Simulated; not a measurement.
# F12Ge2Na2, r2SCAN: a self-consistent calculation at fixed positions

Program: an electronic-structure code (development build), plane waves with its own PAW datasets. The cell is a known structure type with other elements put in, at an estimated volume, with no exact symmetry. It was generated, and needn't be a real material.

## Input

Lengths are in Å, energies in eV and positions fractional. Keys for the starting density, mixing and convergence are left out.

```yaml
crystal:
  lattice:
    - [5.14764488, -0.13120638, -0.07968152]
    - [-0.13120638, 5.02724359, 0.0269465]
    - [-0.13357451, 0.04517206, 8.6788381]
  atoms:
    - { symbol: F, position: [0.268115, 0.330232, 0.140364] }
    - { symbol: F, position: [0.624103, 0.22446, 0.628351] }
    - { symbol: F, position: [0.770779, 0.702359, 0.148458] }
    - { symbol: F, position: [0.333426, 0.747619, 0.62551] }
    - { symbol: F, position: [0.80221, 0.668096, 0.828315] }
    - { symbol: F, position: [0.359439, 0.755792, 0.319775] }
    - { symbol: F, position: [0.237854, 0.318067, 0.841436] }
    - { symbol: F, position: [0.650183, 0.228493, 0.363058] }
    - { symbol: Ge, position: [0.024489, 0.513359, 0.999203] }
    - { symbol: Ge, position: [0.509159, 0.030949, 0.502049] }
    - { symbol: Na, position: [0.98795, 0.012204, 0.252349] }
    - { symbol: Na, position: [0.050579, 0.018458, 0.762763] }
    - { symbol: F, position: [0.802766, 0.205087, 0.997379] }
    - { symbol: F, position: [0.799801, 0.771876, 0.522185] }
    - { symbol: F, position: [0.197472, 0.796892, 0.978615] }
    - { symbol: F, position: [0.229842, 0.214989, 0.509353] }
kpoints:
  mp_grid: { grid: [4, 4, 2], shift: [0.5, 0.0, 0.5] }
magnetization:
  spin_polarized: false
scf:
  occupations: { method: fermi_dirac }
  lower_state_search: "off"
hamiltonian:
  pseudopotentials: { kind: paw }
  xc: r2scan
basis:
  ecutwfc: 500
```

## Result

- Free energy: -21297.6591 eV per cell, -1331.1037 eV per atom (its zero depends on the PAW datasets)
- Energy extrapolated to zero smearing: -21297.3959 eV per cell
- Valence electrons: 130
- k-points at the start of the run: 16
- Spin: not polarised

Electrons near each atom are the smooth valence density's integral over a sphere (radii in Å: F 0.96, Ge 1.40, Na 1.40). The spheres may overlap, only waves up to 11 Å⁻¹ are summed, and the values aren't ionic charges.

| Atom | Electrons |
|---|---|
| F 1 | 6.61 |
| F 2 | 6.92 |
| F 3 | 6.60 |
| F 4 | 6.59 |
| F 5 | 6.61 |
| F 6 | 6.52 |
| F 7 | 6.65 |
| F 8 | 6.78 |
| Ge 9 | 13.98 |
| Ge 10 | 15.59 |
| Na 11 | 8.38 |
| Na 12 | 8.72 |
| F 13 | 6.66 |
| F 14 | 6.57 |
| F 15 | 6.82 |
| F 16 | 6.75 |

Long-wave Fourier components of the smooth valence density, as its integral over the cell times exp(-iG·r), in electrons:

| h k l | d, Å | Re | Im |
|---|---|---|---|
| 0 0 1 | 8.675 | -0.98 | 2.02 |
| 1 0 0 | 5.141 | 8.87 | -4.32 |
| 0 1 0 | 5.022 | 12.3 | -2.39 |
| 1 0 -1 | 4.483 | 31.0 | -6.72 |
| 1 0 1 | 4.365 | 37.8 | -0.28 |
| 0 1 1 | 4.364 | -26.4 | 2.96 |
| 0 0 2 | 4.338 | 17.3 | -2.05 |
| 0 1 -1 | 4.329 | -27.6 | 4.51 |
| 1 -1 0 | 3.688 | -4.04 | -4.21 |
| 1 1 0 | 3.504 | -9.83 | 7.90 |
| 1 -1 -1 | 3.430 | -2.93 | 2.93 |
| 1 0 -2 | 3.366 | -6.63 | -3.13 |
| 1 -1 1 | 3.360 | 8.47 | 4.07 |
| 0 1 2 | 3.298 | -3.44 | -3.03 |

This state isn't known to be the ground state.
